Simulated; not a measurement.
# Cs, a composed functional with spin-orbit coupling: a self-consistent calculation at fixed positions

Program: an electronic-structure code (development build), plane waves with its own PAW datasets. The cell matches entry 9011010 of the Crystallography Open Database, at 1.031 times its volume per atom.

## Input

Lengths are in Å, energies in eV and positions fractional. Keys for the starting density, mixing and convergence are left out.

```yaml
crystal:
  lattice:
    - [-3.053847, 3.053847, 3.053847]
    - [3.053847, -3.053847, 3.053847]
    - [3.053847, 3.053847, -3.053847]
  atoms:
    - { symbol: Cs, position: [0.0, 0.0, 0.0] }
kpoints:
  mp_grid: { grid: [3, 3, 3], shift: [0, 0, 0] }
magnetization:
  noncollinear: true
  spin_orbit: true
scf:
  occupations: { method: fermi_dirac }
hamiltonian:
  pseudopotentials: { kind: paw_fr }
  xc:
    exchange: hjs_pbesol
    correlation: pbesol
    exx: { coeff: 0.212, omega: 0.257 }
basis:
  ecutwfc: 420
```

## Result

The hybrid ran on the mesh above. Its free energy and density were then corrected to a 4×4×4 mesh, by adding the change that a PBEsol run showed between the two meshes.

- Free energy: -5608.3955 eV per cell, -5608.3955 eV per atom (its zero depends on the PAW datasets)
- Valence electrons: 9
- k-points at the start of the run: 4
- Spin: spinor wavefunctions, with every site's spin moment under 0.01 μB

Electrons near each atom are the smooth valence density's integral over a sphere (radii in Å: Cs 1.40). The spheres may overlap, only waves up to 11 Å⁻¹ are summed, and the values aren't ionic charges.

| Atom | Electrons |
|---|---|
| Cs 1 | 6.66 |

Long-wave Fourier components of the smooth valence density, as its integral over the cell times exp(-iG·r), in electrons:

| h k l | d, Å | Re | Im |
|---|---|---|---|
| 0 0 1 | 4.319 | 5.00 | 0.00 |
| 0 1 0 | 4.319 | 5.00 | 0.00 |
| 0 1 -1 | 4.319 | 5.00 | 0.00 |
| 1 0 0 | 4.319 | 5.00 | 0.00 |
| 1 0 -1 | 4.319 | 5.00 | 0.00 |
| 1 -1 0 | 4.319 | 5.00 | 0.00 |
| 1 1 -1 | 3.054 | 3.13 | 0.00 |
| 1 -1 1 | 3.054 | 3.13 | 0.00 |
| 1 -1 -1 | 3.054 | 3.13 | 0.00 |
| 0 2 -1 | 2.494 | 1.88 | 0.00 |
| 1 1 0 | 2.494 | 1.88 | 0.00 |
| 1 1 -2 | 2.494 | 1.88 | 0.00 |
| 2 0 -1 | 2.494 | 1.88 | 0.00 |
| 2 -1 0 | 2.494 | 1.88 | 0.00 |

This state isn't known to be the ground state.
